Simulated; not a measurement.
# Tb2Al3Si2, r2SCAN: a self-consistent calculation at fixed positions

Program: an electronic-structure code (development build), plane waves with its own PAW datasets. The cell is strained, with displaced atoms. It was generated, and needn't be a real material.

## Input

Lengths are in Å, energies in eV and positions fractional. Keys for the starting density, mixing and convergence are left out.

```yaml
crystal:
  lattice:
    - [0.063835, 4.019471, 0.062964]
    - [4.978797, -1.929311, -0.027463]
    - [1.247031, -0.08084, -6.476179]
  atoms:
    - { symbol: Tb, position: [0.602067, 0.172735, 0.671758] }
    - { symbol: Tb, position: [0.377392, 0.753756, 0.329874] }
    - { symbol: Al, position: [0.982379, 0.999426, 0.970411] }
    - { symbol: Al, position: [0.317101, 0.613452, 0.851905] }
    - { symbol: Al, position: [0.643685, 0.356995, 0.151126] }
    - { symbol: Si, position: [0.113631, 0.22197, 0.358287] }
    - { symbol: Si, position: [0.907891, 0.789072, 0.672955] }
kpoints:
  mp_grid: { grid: [5, 4, 3], shift: [0.0, 0.0, 0.0] }
magnetization:
  spin_polarized: false
scf:
  occupations: { method: gaussian, width: 0.2932 }
  lower_state_search: standard
hamiltonian:
  pseudopotentials: { kind: paw }
  xc: r2scan
basis:
  ecutwfc: 500
```

## Result

- Free energy: -22804.1387 eV per cell, -3257.7341 eV per atom (its zero depends on the PAW datasets)
- Energy extrapolated to zero smearing: -22803.9928 eV per cell
- Valence electrons: 55
- k-points at the start of the run: 31
- Spin: not polarised

Electrons near each atom are the smooth valence density's integral over a sphere (radii in Å: Tb 1.40, Al 1.40, Si 1.40). The spheres may overlap, only waves up to 11 Å⁻¹ are summed, and the values aren't ionic charges.

| Atom | Electrons |
|---|---|
| Tb 1 | 17.08 |
| Tb 2 | 16.94 |
| Al 3 | 2.18 |
| Al 4 | 2.25 |
| Al 5 | 2.17 |
| Si 6 | 3.59 |
| Si 7 | 3.70 |

Long-wave Fourier components of the smooth valence density, as its integral over the cell times exp(-iG·r), in electrons:

| h k l | d, Å | Re | Im |
|---|---|---|---|
| 0 0 1 | 6.475 | -14.7 | 0.80 |
| 0 1 0 | 4.918 | 7.98 | 1.50 |
| 0 1 1 | 4.331 | 15.3 | 5.43 |
| 1 0 0 | 3.768 | -17.7 | -1.56 |
| 1 -1 0 | 3.671 | -18.4 | 3.66 |
| 0 1 -1 | 3.602 | -21.2 | -6.01 |
| 1 -1 -1 | 3.338 | -3.86 | 0.28 |
| 1 0 1 | 3.319 | -6.62 | 0.48 |
| 0 0 2 | 3.237 | -14.3 | 0.62 |
| 1 0 -1 | 3.197 | 22.1 | 1.37 |
| 1 -1 1 | 3.066 | 20.5 | -3.53 |
| 0 1 2 | 2.975 | -19.6 | -5.08 |
| 1 1 0 | 2.588 | 8.38 | 2.80 |
| 1 -1 -2 | 2.557 | 19.3 | -2.82 |

This state isn't known to be the ground state.
